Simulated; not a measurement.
# C8Sc6Rh2, PBE: a self-consistent calculation at fixed positions

Program: an electronic-structure code (development build), plane waves with its own PAW datasets. The cell is strained, with displaced atoms. It was generated, and needn't be a real material.

## Input

Lengths are in Å, energies in eV and positions fractional. Keys for the starting density, mixing and convergence are left out.

```yaml
crystal:
  lattice:
    - [5.686584, -0.039332, 0.01235]
    - [2.886328, -6.266896, -0.02409]
    - [1.563202, -0.037473, -5.399905]
  atoms:
    - { symbol: C, position: [0.300166, 0.247521, 0.923274] }
    - { symbol: C, position: [0.442119, 0.254597, 0.095032] }
    - { symbol: C, position: [0.698807, 0.742784, 0.0848] }
    - { symbol: C, position: [0.547809, 0.760896, 0.929378] }
    - { symbol: Sc, position: [0.312278, 0.373549, 0.530793] }
    - { symbol: Sc, position: [0.69085, 0.627827, 0.488816] }
    - { symbol: Sc, position: [0.756306, 0.004309, 0.772997] }
    - { symbol: Sc, position: [0.244011, 0.022446, 0.230258] }
    - { symbol: C, position: [0.054693, 0.739414, 0.429416] }
    - { symbol: C, position: [0.201744, 0.746216, 0.587834] }
    - { symbol: C, position: [0.96432, 0.240954, 0.574945] }
    - { symbol: C, position: [0.796067, 0.259804, 0.422955] }
    - { symbol: Rh, position: [0.267135, 0.996856, 0.726473] }
    - { symbol: Rh, position: [0.747828, 0.992187, 0.269465] }
    - { symbol: Sc, position: [0.184527, 0.629284, 0.002804] }
    - { symbol: Sc, position: [0.804743, 0.373124, 0.993289] }
kpoints:
  mp_grid: { grid: [4, 3, 4], shift: [0.5, 0.5, 0.0] }
magnetization:
  spin_polarized: false
scf:
  occupations: { method: fermi_dirac }
  lower_state_search: "off"
hamiltonian:
  pseudopotentials: { kind: paw }
  xc: pbe
basis:
  ecutwfc: 420
```

## Result

- Free energy: -27635.4931 eV per cell, -1727.2183 eV per atom (its zero depends on the PAW datasets)
- Energy extrapolated to zero smearing: -27635.4118 eV per cell
- Valence electrons: 132
- k-points at the start of the run: 24
- Spin: not polarised

Electrons near each atom are the smooth valence density's integral over a sphere (radii in Å: C 1.06, Sc 1.40, Rh 1.40). The spheres may overlap, only waves up to 11 Å⁻¹ are summed, and the values aren't ionic charges.

| Atom | Electrons |
|---|---|
| C 1 | 4.14 |
| C 2 | 4.09 |
| C 3 | 4.25 |
| C 4 | 4.23 |
| Sc 5 | 9.79 |
| Sc 6 | 9.75 |
| Sc 7 | 9.91 |
| Sc 8 | 9.99 |
| C 9 | 4.13 |
| C 10 | 4.15 |
| C 11 | 4.17 |
| C 12 | 4.11 |
| Rh 13 | 16.60 |
| Rh 14 | 16.51 |
| Sc 15 | 9.71 |
| Sc 16 | 9.70 |

Long-wave Fourier components of the smooth valence density, as its integral over the cell times exp(-iG·r), in electrons:

| h k l | d, Å | Re | Im |
|---|---|---|---|
| 0 1 0 | 6.247 | 22.6 | -0.44 |
| 0 0 1 | 5.403 | -1.52 | 0.90 |
| 1 1 0 | 5.027 | -2.81 | 0.12 |
| 1 0 0 | 4.988 | -1.16 | -0.24 |
| 1 1 1 | 4.270 | 12.5 | 1.59 |
| 1 0 1 | 4.224 | 14.7 | -0.40 |
| 0 1 1 | 4.106 | -0.22 | -0.50 |
| 0 1 -1 | 4.067 | -2.04 | 0.23 |
| 1 2 0 | 3.329 | -3.52 | -0.81 |
| 1 -1 0 | 3.296 | 0.39 | -0.34 |
| 1 1 -1 | 3.283 | -10.6 | -0.64 |
| 1 0 -1 | 3.282 | -14.7 | 1.33 |
| 0 2 0 | 3.123 | 14.5 | -0.89 |
| 1 2 1 | 3.087 | -6.67 | 3.25 |

This state isn't known to be the ground state.
